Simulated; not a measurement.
# Si7, a composed functional: a self-consistent calculation at fixed positions

Program: an electronic-structure code (development build), plane waves with its own PAW datasets. The cell is a known structure type with other elements put in, then strained and with its atoms displaced. It was generated, and needn't be a real material.

## Input

Lengths are in Å, energies in eV and positions fractional. Keys for the starting density, mixing and convergence are left out.

```yaml
crystal:
  lattice:
    - [5.187204, -0.095845, -0.084328]
    - [-0.095845, 5.053094, 0.090781]
    - [-0.084328, 0.090781, 5.265224]
  atoms:
    - { symbol: Si, position: [0.219253, 0.480349, 0.489049] }
    - { symbol: Si, position: [0.517312, 0.241461, 0.502053] }
    - { symbol: Si, position: [0.795089, 0.491663, 0.484012] }
    - { symbol: Si, position: [0.505952, 0.779819, 0.495025] }
    - { symbol: Si, position: [0.497324, 0.516703, 0.196589] }
    - { symbol: Si, position: [0.497398, 0.495625, 0.804277] }
    - { symbol: Si, position: [0.996046, 0.020909, 0.005196] }
kpoints:
  mp_grid: { grid: [2, 2, 2], shift: [0, 0, 0] }
magnetization:
  spin_polarized: false
scf:
  occupations: { method: cold, width: 0.1274 }
hamiltonian:
  pseudopotentials: { kind: paw }
  xc: { preset: r2scan0, exx: 0.053 }
basis:
  ecutwfc: 500
```

## Result

The hybrid ran on the mesh above. Its free energy and density were then corrected to a 4×4×4 mesh, by adding the change that an r2SCAN run showed between the two meshes.

- Free energy: -4457.1162 eV per cell, -636.7309 eV per atom (its zero depends on the PAW datasets)
- Valence electrons: 28
- k-points at the start of the run: 8
- Spin: not polarised

Electrons near each atom are the smooth valence density's integral over a sphere (radii in Å: Si 1.40). The spheres may overlap, only waves up to 11 Å⁻¹ are summed, and the values aren't ionic charges.

| Atom | Electrons |
|---|---|
| Si 1 | 4.58 |
| Si 2 | 4.90 |
| Si 3 | 4.56 |
| Si 4 | 4.46 |
| Si 5 | 4.61 |
| Si 6 | 4.39 |
| Si 7 | 2.56 |

Long-wave Fourier components of the smooth valence density, as its integral over the cell times exp(-iG·r), in electrons:

| h k l | d, Å | Re | Im |
|---|---|---|---|
| 0 0 1 | 5.261 | -6.26 | -0.60 |
| 1 0 0 | 5.183 | -6.74 | 0.31 |
| 0 1 0 | 5.048 | -7.24 | -0.66 |
| 1 0 -1 | 3.751 | 3.25 | -0.14 |
| 0 1 1 | 3.707 | 3.89 | 0.46 |
| 1 -1 0 | 3.684 | 3.97 | 0.51 |
| 1 0 1 | 3.636 | 3.26 | -0.28 |
| 0 1 -1 | 3.582 | 3.20 | -0.05 |
| 1 1 0 | 3.552 | 3.82 | -0.21 |
| 1 -1 -1 | 3.087 | 2.16 | 0.18 |
| 1 -1 1 | 2.953 | 2.09 | 0.14 |
| 1 1 1 | 2.947 | 1.65 | -0.13 |
| 1 1 -1 | 2.940 | 2.11 | -0.13 |
| 0 0 2 | 2.630 | 2.48 | 0.28 |

This state isn't known to be the ground state.
